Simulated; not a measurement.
# RuSn3O12Ba4, LDA: a self-consistent calculation at fixed positions

Program: an electronic-structure code (development build), plane waves with its own PAW datasets. The cell is a crystal's, with a point defect. It was generated, and needn't be a real material.

## Input

Lengths are in Å, energies in eV and positions fractional. Keys for the starting density, mixing and convergence are left out.

```yaml
crystal:
  lattice:
    - [4.17541238, 4.17541238, 0.0]
    - [-4.17541238, 4.17541238, 0.0]
    - [0.0, 0.0, 8.35082475]
  atoms:
    - { symbol: Ru, position: [0.0, 0.0, 0.0], spin: 5.0 }
    - { symbol: Sn, position: [0.0, 0.0, 0.5] }
    - { symbol: Sn, position: [0.5, 0.5, 0.0] }
    - { symbol: Sn, position: [0.5, 0.5, 0.5] }
    - { symbol: O, position: [0.25, 0.75, 0.0] }
    - { symbol: O, position: [0.25, 0.75, 0.5] }
    - { symbol: O, position: [0.75, 0.25, 0.0] }
    - { symbol: O, position: [0.75, 0.25, 0.5] }
    - { symbol: O, position: [0.25, 0.25, 0.0] }
    - { symbol: O, position: [0.25, 0.25, 0.5] }
    - { symbol: O, position: [0.75, 0.75, 0.0] }
    - { symbol: O, position: [0.75, 0.75, 0.5] }
    - { symbol: O, position: [0.0, 0.0, 0.25] }
    - { symbol: O, position: [0.0, 0.0, 0.75] }
    - { symbol: O, position: [0.5, 0.5, 0.25] }
    - { symbol: O, position: [0.5, 0.5, 0.75] }
    - { symbol: Ba, position: [0.5, 0.0, 0.25] }
    - { symbol: Ba, position: [0.5, 0.0, 0.75] }
    - { symbol: Ba, position: [0.0, 0.5, 0.25] }
    - { symbol: Ba, position: [0.0, 0.5, 0.75] }
kpoints:
  mp_grid: { grid: [3, 3, 2], shift: [0.5, 0.5, 0.5] }
magnetization:
  spin_polarized: true
scf:
  occupations: { method: fermi_dirac }
hamiltonian:
  pseudopotentials: { kind: paw }
  xc: lda
basis:
  ecutwfc: 420
total_charge: -1
```

## Result

- Free energy: -53179.5842 eV per cell, -2658.9792 eV per atom (its zero depends on the PAW datasets)
- Energy extrapolated to zero smearing: -53179.4698 eV per cell
- Valence electrons: 171
- k-points at the start of the run: 3
- Spin: collinear
- Total spin moment of the cell: about 1.2 μB

Electrons near each atom are the smooth valence density's integral over a sphere (radii in Å: Ru 1.40, Sn 1.40, O 0.95, Ba 1.40). The spheres may overlap, only waves up to 11 Å⁻¹ are summed, and the values aren't ionic charges. The spin moments are the program's own, from other spheres that don't overlap.

| Atom | Electrons | Spin moment, μB |
|---|---|---|
| Ru 1 | 15.25 | 0.71 |
| Sn 2 | 12.69 | 0.00 |
| Sn 3 | 12.69 | 0.00 |
| Sn 4 | 12.70 | 0.00 |
| O 5 | 5.64 | 0.04 |
| O 6 | 5.67 | 0.00 |
| O 7 | 5.64 | 0.04 |
| O 8 | 5.67 | 0.00 |
| O 9 | 5.64 | 0.04 |
| O 10 | 5.67 | 0.00 |
| O 11 | 5.64 | 0.04 |
| O 12 | 5.67 | 0.00 |
| O 13 | 5.64 | 0.03 |
| O 14 | 5.64 | 0.03 |
| O 15 | 5.67 | 0.00 |
| O 16 | 5.67 | 0.00 |
| Ba 17 | 7.38 | 0.00 |
| Ba 18 | 7.38 | 0.00 |
| Ba 19 | 7.38 | 0.00 |
| Ba 20 | 7.38 | 0.00 |

Long-wave Fourier components of the smooth valence density, as its integral over the cell times exp(-iG·r), in electrons:

| h k l | d, Å | Re | Im |
|---|---|---|---|
| 0 0 1 | 8.351 | 2.13 | 0.00 |
| 0 1 0 | 5.905 | 2.07 | 0.00 |
| 1 0 0 | 5.905 | 2.07 | 0.00 |
| 0 1 1 | 4.821 | 1.98 | 0.00 |
| 0 1 -1 | 4.821 | 1.98 | 0.00 |
| 1 0 1 | 4.821 | 1.98 | 0.00 |
| 1 0 -1 | 4.821 | 1.98 | 0.00 |
| 1 1 0 | 4.175 | 41.1 | 0.00 |
| 1 -1 0 | 4.175 | 41.1 | 0.00 |
| 0 0 2 | 4.175 | 41.1 | 0.00 |
| 1 1 1 | 3.735 | 1.78 | 0.00 |
| 1 1 -1 | 3.735 | 1.78 | 0.00 |
| 1 -1 1 | 3.735 | 1.78 | 0.00 |
| 1 -1 -1 | 3.735 | 1.78 | 0.00 |

This state isn't known to be the ground state.
